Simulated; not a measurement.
# EuB2Au2, a composed functional: a self-consistent calculation at fixed positions

Program: an electronic-structure code (development build), plane waves with its own PAW datasets. The cell is a known structure type with other elements put in, at an estimated volume. It was generated, and needn't be a real material.

## Input

Lengths are in Å, energies in eV and positions fractional. Keys for the starting density, mixing and convergence are left out.

```yaml
crystal:
  lattice:
    - [0.0, 4.117181, 0.0]
    - [4.117181, 0.0, 0.0]
    - [2.058591, 2.058591, -4.832016]
  atoms:
    - { symbol: Eu, position: [0.0, 0.0, 0.0] }
    - { symbol: B, position: [0.39, 0.39, 0.22] }
    - { symbol: B, position: [0.61, 0.61, 0.78] }
    - { symbol: Au, position: [0.75, 0.25, 0.5] }
    - { symbol: Au, position: [0.25, 0.75, 0.5] }
kpoints:
  mp_grid: { grid: [5, 5, 4], shift: [0.5, 0.5, 0.5] }
magnetization:
  spin_polarized: false
scf:
  occupations: { method: methfessel_paxton, width: 0.0231 }
  lower_state_search: "off"
hamiltonian:
  pseudopotentials: { kind: paw }
  xc: { exchange: { pbe: 0.51, rpw86: 0.49 }, correlation: pbe }
basis:
  ecutwfc: 420
```

## Result

- Free energy: -35480.8222 eV per cell, -7096.1644 eV per atom (its zero depends on the PAW datasets)
- Energy extrapolated to zero smearing: -35480.8221 eV per cell
- Valence electrons: 61
- k-points at the start of the run: 30
- Spin: not polarised

Electrons near each atom are the smooth valence density's integral over a sphere (radii in Å: Eu 1.40, B 1.15, Au 1.40). The spheres may overlap, only waves up to 11 Å⁻¹ are summed, and the values aren't ionic charges.

| Atom | Electrons |
|---|---|
| Eu 1 | 14.71 |
| B 2 | 2.45 |
| B 3 | 2.45 |
| Au 4 | 17.96 |
| Au 5 | 17.96 |

Long-wave Fourier components of the smooth valence density, as its integral over the cell times exp(-iG·r), in electrons:

| h k l | d, Å | Re | Im |
|---|---|---|---|
| 0 0 1 | 4.832 | -17.1 | 0.00 |
| 0 1 0 | 3.788 | 8.68 | 0.00 |
| 1 0 0 | 3.788 | 8.68 | 0.00 |
| 0 1 1 | 3.788 | 8.68 | 0.00 |
| 1 0 1 | 3.788 | 8.68 | 0.00 |
| 1 1 1 | 2.911 | -10.9 | 0.00 |
| 1 -1 0 | 2.911 | -10.9 | 0.00 |
| 0 1 -1 | 2.537 | 8.92 | 0.00 |
| 1 0 -1 | 2.537 | 8.92 | 0.00 |
| 0 1 2 | 2.537 | 8.92 | 0.00 |
| 1 0 2 | 2.537 | 8.92 | 0.00 |
| 1 1 0 | 2.494 | 27.6 | 0.00 |
| 1 1 2 | 2.494 | 27.6 | 0.00 |
| 1 -1 1 | 2.494 | 27.6 | 0.00 |

A later search on this cell and these settings reached a state 9.3 meV per atom lower, so the state above isn't the ground state.
